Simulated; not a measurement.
# Ir8Tl4, BLYP: a self-consistent calculation at fixed positions

Program: an electronic-structure code (development build), plane waves with its own PAW datasets. The cell is a slab in vacuum. It was generated, and needn't be a real material.

## Input

Lengths are in Å, energies in eV and positions fractional. Keys for the starting density, mixing and convergence are left out.

```yaml
crystal:
  lattice:
    - [5.394841, 0.0, 0.0]
    - [-0.00054, -5.396275, 0.0]
    - [0.0, 0.0, 14.938038]
  atoms:
    - { symbol: Ir, position: [0.881345, 0.337005, 0.155185] }
    - { symbol: Ir, position: [0.406931, 0.838983, 0.406039] }
    - { symbol: Ir, position: [0.669501, 0.5819, 0.039205] }
    - { symbol: Ir, position: [0.196115, 0.054893, 0.270963] }
    - { symbol: Ir, position: [0.431281, 0.340769, 0.151821] }
    - { symbol: Ir, position: [0.929347, 0.772928, 0.433409] }
    - { symbol: Ir, position: [0.63122, 0.049798, 0.043772] }
    - { symbol: Ir, position: [0.20722, 0.576142, 0.270017] }
    - { symbol: Tl, position: [0.17087, 0.788568, 0.086336] }
    - { symbol: Tl, position: [0.658555, 0.277563, 0.350768] }
    - { symbol: Tl, position: [0.675368, 0.829727, 0.22424] }
    - { symbol: Tl, position: [0.252984, 0.297899, 0.480204] }
kpoints:
  mp_grid: { grid: [4, 4, 1], shift: [0.0, 0.0, 0.0] }
magnetization:
  spin_polarized: false
scf:
  occupations: { method: fermi_dirac, width: 0.0648 }
  lower_state_search: "off"
hamiltonian:
  pseudopotentials: { kind: paw }
  xc: blyp
basis:
  ecutwfc: 420
```

## Result

- Free energy: -141564.0264 eV per cell, -11797.0022 eV per atom (its zero depends on the PAW datasets)
- Energy extrapolated to zero smearing: -141563.9149 eV per cell
- Valence electrons: 188
- k-points at the start of the run: 10
- Spin: not polarised

Electrons near each atom are the smooth valence density's integral over a sphere (radii in Å: Ir 1.40, Tl 1.40). The spheres may overlap, only waves up to 11 Å⁻¹ are summed, and the values aren't ionic charges.

| Atom | Electrons |
|---|---|
| Ir 1 | 16.08 |
| Ir 2 | 15.87 |
| Ir 3 | 16.01 |
| Ir 4 | 15.95 |
| Ir 5 | 16.27 |
| Ir 6 | 15.60 |
| Ir 7 | 15.91 |
| Ir 8 | 16.00 |
| Tl 9 | 11.29 |
| Tl 10 | 11.31 |
| Tl 11 | 11.35 |
| Tl 12 | 11.24 |

Long-wave Fourier components of the smooth valence density, as its integral over the cell times exp(-iG·r), in electrons:

| h k l | d, Å | Re | Im |
|---|---|---|---|
| 0 0 1 | 14.938 | 10.7 | -115 |
| 0 0 2 | 7.469 | 4.47 | -10.6 |
| 0 1 0 | 5.396 | -0.92 | 5.43 |
| 1 0 0 | 5.395 | -15.0 | -3.84 |
| 0 1 1 | 5.075 | -9.05 | -6.79 |
| 0 1 -1 | 5.075 | -8.28 | -9.84 |
| 1 0 1 | 5.074 | -22.7 | 32.3 |
| 1 0 -1 | 5.074 | -3.86 | 21.0 |
| 0 0 3 | 4.979 | -3.42 | -35.4 |
| 0 1 2 | 4.374 | -14.9 | 25.9 |
| 0 1 -2 | 4.374 | 21.3 | -2.47 |
| 1 0 2 | 4.373 | 3.52 | 21.6 |
| 1 0 -2 | 4.373 | -21.5 | 15.4 |
| 1 -1 0 | 3.815 | -6.11 | -11.3 |

This state isn't known to be the ground state.
